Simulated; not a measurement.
# H2Y2EuB, PBE +U with spin-orbit coupling: a self-consistent calculation at fixed positions

Program: an electronic-structure code (development build), plane waves with its own PAW datasets. The cell is a crystal's, with a point defect. It was generated, and needn't be a real material.

## Input

Lengths are in Å, energies in eV and positions fractional. Keys for the starting density, mixing and convergence are left out.

```yaml
crystal:
  lattice:
    - [2.112868, 3.632389, 0.026964]
    - [-2.095224, 3.622202, 0.008964]
    - [0.029531, 0.034031, 6.938413]
  atoms:
    - { symbol: H, position: [0.330495, 0.321887, 0.603287] }
    - { symbol: H, position: [0.662616, 0.664663, 0.389131] }
    - { symbol: "Y", position: [0.31041, 0.354325, 0.232283] }
    - { symbol: "Y", position: [0.659217, 0.675492, 0.779034] }
    - { symbol: Eu, position: [0.004838, 0.998327, 0.992539], spin: 7, spin_axis: [0.50279, 0.86438, 0.00642] }
    - { symbol: B, position: [0.198511, 0.862136, 0.456545] }
kpoints:
  mp_grid: { grid: [5, 5, 3], shift: [0.0, 0.5, 0.5] }
magnetization:
  noncollinear: true
  spin_orbit: true
scf:
  occupations: { method: cold, width: 0.1687 }
hamiltonian:
  pseudopotentials: { kind: paw_fr }
  xc: pbe
  hubbard:
    projectors: all-electron-ortho-atomic
    sites: [{ species: Eu, l: f, u_eff: 7.24 }]
total_charge: -2
basis:
  ecutwfc: 420
```

## Result

- Free energy: -16635.4732 eV per cell, -2772.5789 eV per atom (its zero depends on the PAW datasets)
- Energy extrapolated to zero smearing: -16635.4713 eV per cell
- Valence electrons: 46
- k-points at the start of the run: 75
- Spin: spinor wavefunctions
- Total spin moment of the cell: about (3.0, 4.2, 6.5) μB

Electrons near each atom are the smooth valence density's integral over a sphere (radii in Å: H 0.66, Y 1.40, Eu 1.40, B 1.15). The spheres may overlap, only waves up to 11 Å⁻¹ are summed, and the values aren't ionic charges. The spin moments are the program's own, under a smooth weight round each atom that overlaps its neighbours', so an atom can show some of a neighbour's spin and they needn't add up to the total.

| Atom | Electrons | Spin moment (x, y, z), μB |
|---|---|---|
| H 1 | 0.56 | 0.01, 0.01, 0.01 |
| H 2 | 0.59 | 0.00, 0.01, 0.01 |
| Y 3 | 9.27 | 0.06, 0.09, 0.14 |
| Y 4 | 9.26 | 0.08, 0.11, 0.17 |
| Eu 5 | 15.57 | 2.47, 3.41, 5.26 |
| B 6 | 2.48 | -0.01, -0.02, -0.03 |

Eigenvalues of the Hubbard occupation matrices (spin and orbital together):

- Eu 5 4f: 0.00 0.00 0.00 0.00 0.00 0.00 0.00 0.98 0.99 0.99 0.99 0.99 0.99 1.00

Long-wave Fourier components of the smooth valence density, as its integral over the cell times exp(-iG·r), in electrons:

| h k l | d, Å | Re | Im |
|---|---|---|---|
| 0 0 1 | 6.938 | 13.8 | -0.15 |
| 1 0 0 | 3.647 | 5.33 | -2.74 |
| 0 1 0 | 3.632 | 4.99 | 2.10 |
| 1 1 0 | 3.627 | 5.70 | -0.91 |
| 0 0 2 | 3.469 | 1.14 | 2.76 |
| 1 0 1 | 3.245 | -0.01 | 0.85 |
| 1 1 1 | 3.227 | 17.4 | 0.10 |
| 0 1 -1 | 3.221 | 17.3 | -1.76 |
| 0 1 1 | 3.215 | 0.69 | 0.68 |
| 1 0 -1 | 3.212 | 19.1 | 2.04 |
| 1 1 -1 | 3.201 | -0.08 | -0.13 |
| 1 0 2 | 2.529 | 9.40 | 0.04 |
| 1 1 2 | 2.519 | 15.9 | 0.45 |
| 0 1 -2 | 2.512 | 16.1 | -0.51 |

This state isn't known to be the ground state.
